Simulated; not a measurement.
# LaH2, PBE with spin-orbit coupling: a self-consistent calculation at fixed positions

Program: an electronic-structure code (development build), plane waves with its own PAW datasets. The cell is a known structure type with other elements put in, at an estimated volume. It was generated, and needn't be a real material.

## Input

Lengths are in Å, energies in eV and positions fractional. Keys for the starting density, mixing and convergence are left out.

```yaml
crystal:
  lattice:
    - [0.0, 3.893335, 0.0]
    - [3.893335, 0.0, 0.0]
    - [1.946667, 1.946667, -3.252033]
  atoms:
    - { symbol: La, position: [0.0, 0.0, 0.0] }
    - { symbol: H, position: [0.403, 0.403, 0.194] }
    - { symbol: H, position: [0.597, 0.597, 0.806] }
kpoints:
  mp_grid: { grid: [5, 5, 6], shift: [0.5, 0.5, 0.5] }
magnetization:
  noncollinear: true
  spin_orbit: true
scf:
  occupations: { method: fermi_dirac }
hamiltonian:
  pseudopotentials: { kind: paw_fr }
  xc: pbe
basis:
  ecutwfc: 420
```

## Result

- Free energy: -6287.4062 eV per cell, -2095.8021 eV per atom (its zero depends on the PAW datasets)
- Energy extrapolated to zero smearing: -6287.3776 eV per cell
- Valence electrons: 13
- k-points at the start of the run: 45
- Spin: spinor wavefunctions, with every site's spin moment under 0.01 μB

Electrons near each atom are the smooth valence density's integral over a sphere (radii in Å: La 1.40, H 0.66). The spheres may overlap, only waves up to 11 Å⁻¹ are summed, and the values aren't ionic charges.

| Atom | Electrons |
|---|---|
| La 1 | 8.15 |
| H 2 | 0.60 |
| H 3 | 0.60 |

Long-wave Fourier components of the smooth valence density, as its integral over the cell times exp(-iG·r), in electrons:

| h k l | d, Å | Re | Im |
|---|---|---|---|
| 0 1 0 | 3.341 | 3.51 | 0.00 |
| 0 1 1 | 3.341 | 3.51 | 0.00 |
| 1 0 0 | 3.341 | 3.51 | 0.00 |
| 1 0 1 | 3.341 | 3.51 | 0.00 |
| 0 0 1 | 3.252 | 4.86 | 0.00 |
| 1 1 1 | 2.753 | 4.67 | 0.00 |
| 1 -1 0 | 2.753 | 4.67 | 0.00 |
| 1 -1 1 | 2.101 | 1.99 | 0.00 |
| 1 -1 -1 | 2.101 | 1.99 | 0.00 |
| 1 1 2 | 2.101 | 1.99 | 0.00 |
| 1 1 0 | 2.101 | 1.99 | 0.00 |
| 0 2 1 | 1.947 | 2.15 | 0.00 |
| 2 0 1 | 1.947 | 2.15 | 0.00 |
| 0 1 2 | 1.894 | 1.39 | 0.00 |

This state isn't known to be the ground state.
